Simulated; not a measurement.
# Er2Ir4, r2SCAN: a self-consistent calculation at fixed positions

Program: an electronic-structure code (development build), plane waves with its own PAW datasets. The cell matches entry 1524289 of the Crystallography Open Database, at 0.978 times its volume per atom.

## Input

Lengths are in Å, energies in eV and positions fractional. Keys for the starting density, mixing and convergence are left out.

```yaml
crystal:
  lattice:
    - [0.0, 3.70830613, 3.70830613]
    - [3.70830613, 0.0, 3.70830613]
    - [3.70830613, 3.70830613, 0.0]
  atoms:
    - { symbol: Er, position: [0.0, 0.0, 0.0] }
    - { symbol: Er, position: [0.25, 0.25, 0.25] }
    - { symbol: Ir, position: [0.625, 0.625, 0.625] }
    - { symbol: Ir, position: [0.125, 0.625, 0.625] }
    - { symbol: Ir, position: [0.625, 0.625, 0.125] }
    - { symbol: Ir, position: [0.625, 0.125, 0.625] }
kpoints:
  mp_grid: { grid: [4, 4, 4], shift: [0.0, 0.0, 0.0] }
magnetization:
  spin_polarized: false
scf:
  occupations: { method: gaussian, width: 0.1005 }
  lower_state_search: standard
hamiltonian:
  pseudopotentials: { kind: paw }
  xc: r2scan
basis:
  ecutwfc: 500
```

## Result

- Free energy: -71992.3975 eV per cell, -11998.7329 eV per atom (its zero depends on the PAW datasets)
- Energy extrapolated to zero smearing: -71992.2864 eV per cell
- Valence electrons: 112
- k-points at the start of the run: 36 (the crystal's symmetry wasn't imposed)
- Spin: not polarised

Electrons near each atom are the smooth valence density's integral over a sphere (radii in Å: Er 1.40, Ir 1.40). The spheres may overlap, only waves up to 11 Å⁻¹ are summed, and the values aren't ionic charges.

| Atom | Electrons |
|---|---|
| Er 1 | 20.12 |
| Er 2 | 20.12 |
| Ir 3 | 16.30 |
| Ir 4 | 16.30 |
| Ir 5 | 16.30 |
| Ir 6 | 16.30 |

Long-wave Fourier components of the smooth valence density, as its integral over the cell times exp(-iG·r), in electrons:

| h k l | d, Å | Re | Im |
|---|---|---|---|
| 0 0 1 | 4.282 | -0.82 | 0.82 |
| 0 1 0 | 4.282 | -0.82 | 0.82 |
| 1 0 0 | 4.282 | -0.82 | 0.82 |
| 1 1 1 | 4.282 | -0.82 | -0.82 |
| 0 1 -1 | 2.622 | 26.2 | 0.00 |
| 1 0 -1 | 2.622 | 26.2 | 0.00 |
| 1 1 2 | 2.622 | 26.2 | 0.00 |
| 1 2 1 | 2.622 | 26.2 | 0.00 |
| 1 -1 0 | 2.622 | 26.2 | 0.00 |
| 2 1 1 | 2.622 | 26.2 | 0.00 |
| 0 1 2 | 2.236 | 21.3 | 21.3 |
| 0 2 1 | 2.236 | 21.3 | 21.3 |
| 1 0 2 | 2.236 | 21.3 | 21.3 |
| 1 -1 1 | 2.236 | 21.3 | -21.3 |

This state isn't known to be the ground state.
